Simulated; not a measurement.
# ReO6Sr2Zn, a composed functional: a self-consistent calculation at fixed positions

Program: an electronic-structure code (development build), plane waves with its own PAW datasets. The cell is strained, with displaced atoms. It was generated, and needn't be a real material.

## Input

Lengths are in Å, energies in eV and positions fractional. Keys for the starting density, mixing and convergence are left out.

```yaml
crystal:
  lattice:
    - [-0.003374, 5.485312, 0.20483]
    - [5.38511, -0.003374, -0.106918]
    - [2.767583, 2.594001, -3.78637]
  atoms:
    - { symbol: Re, position: [0.507637, 0.486251, 0.010967] }
    - { symbol: O, position: [0.282264, 0.258212, 0.475252] }
    - { symbol: O, position: [0.74212, 0.744311, 0.501749] }
    - { symbol: O, position: [0.21867, 0.291934, 0.997276] }
    - { symbol: O, position: [0.289364, 0.782311, 0.005752] }
    - { symbol: O, position: [0.769264, 0.698644, 0.994289] }
    - { symbol: O, position: [0.705065, 0.220969, 0.998267] }
    - { symbol: Sr, position: [0.748378, 0.25672, 0.501298] }
    - { symbol: Sr, position: [0.252684, 0.739488, 0.514251] }
    - { symbol: Zn, position: [0.993355, 0.001398, 0.001056] }
kpoints:
  mp_grid: { grid: [4, 4, 5], shift: [0.0, 0.0, 0.0] }
magnetization:
  spin_polarized: false
scf:
  occupations: { method: cold, width: 0.1735 }
  lower_state_search: "off"
hamiltonian:
  pseudopotentials: { kind: paw }
  xc: { exchange: rpbe, correlation: pbe }
basis:
  ecutwfc: 420
```

## Result

- Free energy: -24726.6637 eV per cell, -2472.6664 eV per atom (its zero depends on the PAW datasets)
- Energy extrapolated to zero smearing: -24726.6492 eV per cell
- Valence electrons: 83
- k-points at the start of the run: 42
- Spin: not polarised

Electrons near each atom are the smooth valence density's integral over a sphere (radii in Å: Re 1.40, O 0.95, Sr 1.40, Zn 1.40). The spheres may overlap, only waves up to 11 Å⁻¹ are summed, and the values aren't ionic charges.

| Atom | Electrons |
|---|---|
| Re 1 | 15.45 |
| O 2 | 5.88 |
| O 3 | 5.80 |
| O 4 | 5.80 |
| O 5 | 5.76 |
| O 6 | 5.90 |
| O 7 | 5.88 |
| Sr 8 | 8.15 |
| Sr 9 | 8.17 |
| Zn 10 | 12.19 |

Long-wave Fourier components of the smooth valence density, as its integral over the cell times exp(-iG·r), in electrons:

| h k l | d, Å | Re | Im |
|---|---|---|---|
| 1 0 0 | 4.620 | -3.75 | 1.00 |
| 0 1 1 | 4.487 | -2.11 | -0.66 |
| 0 1 0 | 4.322 | -3.02 | -1.04 |
| 1 0 1 | 4.300 | -1.05 | 1.46 |
| 1 1 1 | 3.840 | 16.5 | -0.71 |
| 1 -1 0 | 3.836 | 16.4 | -1.56 |
| 0 0 1 | 3.825 | 17.6 | -0.76 |
| 1 -1 -1 | 2.826 | 14.9 | 0.99 |
| 1 1 0 | 2.744 | 14.4 | 0.80 |
| 2 0 1 | 2.737 | 16.5 | -2.71 |
| 0 2 1 | 2.691 | 16.9 | 0.50 |
| 1 1 2 | 2.677 | 13.7 | -2.91 |
| 1 -1 1 | 2.605 | 13.1 | -1.42 |
| 2 -1 0 | 2.383 | 7.19 | 2.35 |

This state isn't known to be the ground state.
